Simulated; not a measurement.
# SnI4, r2SCAN: a self-consistent calculation at fixed positions

Program: an electronic-structure code (development build), plane waves with its own PAW datasets. The cell is strained, with displaced atoms. It was generated, and needn't be a real material.

## Input

Lengths are in Å, energies in eV and positions fractional. Keys for the starting density, mixing and convergence are left out.

```yaml
crystal:
  lattice:
    - [5.951466, 0.000306, -0.000323]
    - [0.000306, 5.951791, 0.000216]
    - [-0.000323, 0.000216, 5.951598]
  atoms:
    - { symbol: Sn, position: [0.013947, 0.964653, 0.99719] }
    - { symbol: I, position: [0.248363, 0.238374, 0.263012] }
    - { symbol: I, position: [0.710661, 0.726776, 0.261345] }
    - { symbol: I, position: [0.271978, 0.773768, 0.75732] }
    - { symbol: I, position: [0.768566, 0.264379, 0.729297] }
kpoints:
  mp_grid: { grid: [3, 3, 3], shift: [0.0, 0.0, 0.0] }
magnetization:
  spin_polarized: false
scf:
  occupations: { method: fermi_dirac }
  lower_state_search: "off"
hamiltonian:
  pseudopotentials: { kind: paw }
  xc: r2scan
basis:
  ecutwfc: 500
```

## Result

- Free energy: -36151.8790 eV per cell, -7230.3758 eV per atom (its zero depends on the PAW datasets)
- Energy extrapolated to zero smearing: -36151.8777 eV per cell
- Valence electrons: 82
- k-points at the start of the run: 14
- Spin: not polarised

Electrons near each atom are the smooth valence density's integral over a sphere (radii in Å: Sn 1.40, I 1.40). The spheres may overlap, only waves up to 11 Å⁻¹ are summed, and the values aren't ionic charges.

| Atom | Electrons |
|---|---|
| Sn 1 | 12.33 |
| I 2 | 15.11 |
| I 3 | 15.07 |
| I 4 | 15.22 |
| I 5 | 15.07 |

Long-wave Fourier components of the smooth valence density, as the integral over the cell of the density times exp(-iG·r), in electrons:

| h k l | d, Å | Re | Im |
|---|---|---|---|
| 0 1 0 | 5.952 | 11.2 | 2.20 |
| 0 0 1 | 5.952 | 8.29 | 0.12 |
| 1 0 0 | 5.952 | 7.98 | -1.35 |
| 1 1 0 | 4.209 | 10.0 | -10.8 |
| 0 1 1 | 4.209 | 9.86 | 6.43 |
| 1 0 -1 | 4.209 | 10.1 | -5.87 |
| 0 1 -1 | 4.208 | 10.0 | 2.74 |
| 1 -1 0 | 4.208 | 9.35 | -2.43 |
| 1 0 1 | 4.208 | 9.48 | -0.08 |
| 1 1 -1 | 3.436 | 9.51 | -41.8 |
| 1 -1 -1 | 3.436 | 7.45 | 41.8 |
| 1 1 1 | 3.436 | 9.83 | 45.1 |
| 1 -1 1 | 3.436 | 8.12 | -47.4 |
| 0 2 0 | 2.976 | -31.7 | 3.86 |

This state isn't known to be the ground state.
